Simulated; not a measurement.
# Ni4Ga4, RPBE: a self-consistent calculation at fixed positions

Program: an electronic-structure code (development build), plane waves with its own PAW datasets. The cell is a known structure type with other elements put in, at an estimated volume. It was generated, and needn't be a real material.

## Input

Lengths are in Å, energies in eV and positions fractional. Keys for the starting density, mixing and convergence are left out.

```yaml
crystal:
  lattice:
    - [5.260671, 0.0, 0.0]
    - [0.0, 3.394608, 0.0]
    - [0.0, 0.0, 5.699781]
  atoms:
    - { symbol: Ni, position: [0.00779, 0.25, 0.18752] }
    - { symbol: Ni, position: [0.49221, 0.75, 0.68752] }
    - { symbol: Ni, position: [0.50779, 0.25, 0.31248] }
    - { symbol: Ni, position: [0.99221, 0.75, 0.81248] }
    - { symbol: Ga, position: [0.32128, 0.75, 0.0825] }
    - { symbol: Ga, position: [0.17872, 0.25, 0.5825] }
    - { symbol: Ga, position: [0.82128, 0.75, 0.4175] }
    - { symbol: Ga, position: [0.67872, 0.25, 0.9175] }
kpoints:
  mp_grid: { grid: [4, 5, 3], shift: [0.5, 0.5, 0.0] }
magnetization:
  spin_polarized: false
scf:
  occupations: { method: gaussian, width: 0.238 }
  lower_state_search: "off"
hamiltonian:
  pseudopotentials: { kind: paw }
  xc: rpbe
basis:
  ecutwfc: 420
```

## Result

- Free energy: -38534.6706 eV per cell, -4816.8338 eV per atom (its zero depends on the PAW datasets)
- Energy extrapolated to zero smearing: -38534.6056 eV per cell
- Valence electrons: 124
- k-points at the start of the run: 12
- Spin: not polarised

Electrons near each atom are the smooth valence density's integral over a sphere (radii in Å: Ni 1.38, Ga 1.40). The spheres may overlap, only waves up to 11 Å⁻¹ are summed, and the values aren't ionic charges.

| Atom | Electrons |
|---|---|
| Ni 1 | 17.99 |
| Ni 2 | 17.99 |
| Ni 3 | 17.99 |
| Ni 4 | 17.99 |
| Ga 5 | 12.44 |
| Ga 6 | 12.44 |
| Ga 7 | 12.44 |
| Ga 8 | 12.44 |

Long-wave Fourier components of the smooth valence density, as the integral over the cell of the density times exp(-iG·r), in electrons:

| h k l | d, Å | Re | Im |
|---|---|---|---|
| 1 0 1 | 3.866 | 7.64 | 0.00 |
| 1 0 -1 | 3.866 | 7.64 | 0.00 |
| 0 1 1 | 2.917 | -32.0 | 0.00 |
| 0 1 -1 | 2.917 | 32.0 | 0.00 |
| 0 0 2 | 2.850 | -19.7 | 0.00 |
| 2 0 0 | 2.630 | 29.5 | 0.00 |
| 1 1 1 | 2.551 | 24.9 | 0.00 |
| 1 1 -1 | 2.551 | 24.9 | 0.00 |
| 1 -1 1 | 2.551 | -24.9 | 0.00 |
| 1 -1 -1 | 2.551 | -24.9 | 0.00 |
| 1 0 2 | 2.506 | -26.9 | 0.00 |
| 1 0 -2 | 2.506 | 26.9 | 0.00 |
| 2 0 1 | 2.388 | 7.94 | 0.00 |
| 2 0 -1 | 2.388 | -7.94 | 0.00 |

This state isn't known to be the ground state. Spin polarisation was switched off, and a magnetic state may lie much lower.
